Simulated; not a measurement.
# As4BrO6K, r2SCAN: a self-consistent calculation at fixed positions

Program: an electronic-structure code (development build), plane waves with its own PAW datasets. The cell is strained, with displaced atoms. It was generated, and needn't be a real material.

## Input

Lengths are in Å, energies in eV and positions fractional. Keys for the starting density, mixing and convergence are left out.

```yaml
crystal:
  lattice:
    - [2.588368, 4.538031, -0.025192]
    - [-2.731651, 4.620755, -0.11262]
    - [0.149092, -0.135686, 9.30895]
  atoms:
    - { symbol: As, position: [0.329374, 0.336046, 0.217719] }
    - { symbol: As, position: [0.687821, 0.65094, 0.20833] }
    - { symbol: As, position: [0.327286, 0.361351, 0.785726] }
    - { symbol: As, position: [0.653638, 0.715756, 0.797486] }
    - { symbol: Br, position: [0.993885, 0.008272, 0.00089] }
    - { symbol: O, position: [0.493371, 0.506957, 0.326827] }
    - { symbol: O, position: [0.524061, 0.955602, 0.319257] }
    - { symbol: O, position: [0.001477, 0.473821, 0.316829] }
    - { symbol: O, position: [0.005589, 0.477756, 0.675228] }
    - { symbol: O, position: [0.470069, 0.00551, 0.681043] }
    - { symbol: O, position: [0.517794, 0.506474, 0.663584] }
    - { symbol: K, position: [0.974063, 0.988888, 0.509496] }
kpoints:
  mp_grid: { grid: [4, 4, 2], shift: [0.0, 0.0, 0.0] }
magnetization:
  spin_polarized: false
scf:
  occupations: { method: fermi_dirac }
  lower_state_search: "off"
hamiltonian:
  pseudopotentials: { kind: paw }
  xc: r2scan
basis:
  ecutwfc: 500
```

## Result

- Free energy: -27204.8154 eV per cell, -2267.0679 eV per atom (its zero depends on the PAW datasets)
- Energy extrapolated to zero smearing: -27204.8154 eV per cell
- Valence electrons: 112
- k-points at the start of the run: 20
- Spin: not polarised

Electrons near each atom are the smooth valence density's integral over a sphere (radii in Å: As 1.40, Br 1.40, O 0.95, K 1.40). The spheres may overlap, only waves up to 11 Å⁻¹ are summed, and the values aren't ionic charges.

| Atom | Electrons |
|---|---|
| As 1 | 14.78 |
| As 2 | 15.14 |
| As 3 | 14.60 |
| As 4 | 14.45 |
| Br 5 | 6.04 |
| O 6 | 5.72 |
| O 7 | 5.76 |
| O 8 | 5.86 |
| O 9 | 5.70 |
| O 10 | 5.75 |
| O 11 | 5.61 |
| K 12 | 7.78 |

Long-wave Fourier components of the smooth valence density, as its integral over the cell times exp(-iG·r), in electrons:

| h k l | d, Å | Re | Im |
|---|---|---|---|
| 0 0 1 | 9.302 | -3.72 | -0.03 |
| 0 1 0 | 4.659 | -23.0 | 2.35 |
| 0 0 2 | 4.651 | -49.9 | -0.35 |
| 1 1 0 | 4.576 | -24.4 | 0.26 |
| 1 0 0 | 4.537 | -22.0 | 1.03 |
| 0 1 -1 | 4.239 | -0.59 | -2.46 |
| 1 1 -1 | 4.154 | -2.56 | -0.66 |
| 1 0 1 | 4.099 | -0.14 | -1.03 |
| 0 1 1 | 4.097 | -3.57 | 4.43 |
| 1 1 1 | 4.060 | -5.84 | -0.36 |
| 1 0 -1 | 4.058 | -4.63 | 1.74 |
| 0 1 -2 | 3.364 | 34.6 | -0.96 |
| 1 1 -2 | 3.310 | 36.0 | 1.67 |
| 1 0 2 | 3.269 | 30.5 | 0.18 |

This state isn't known to be the ground state.
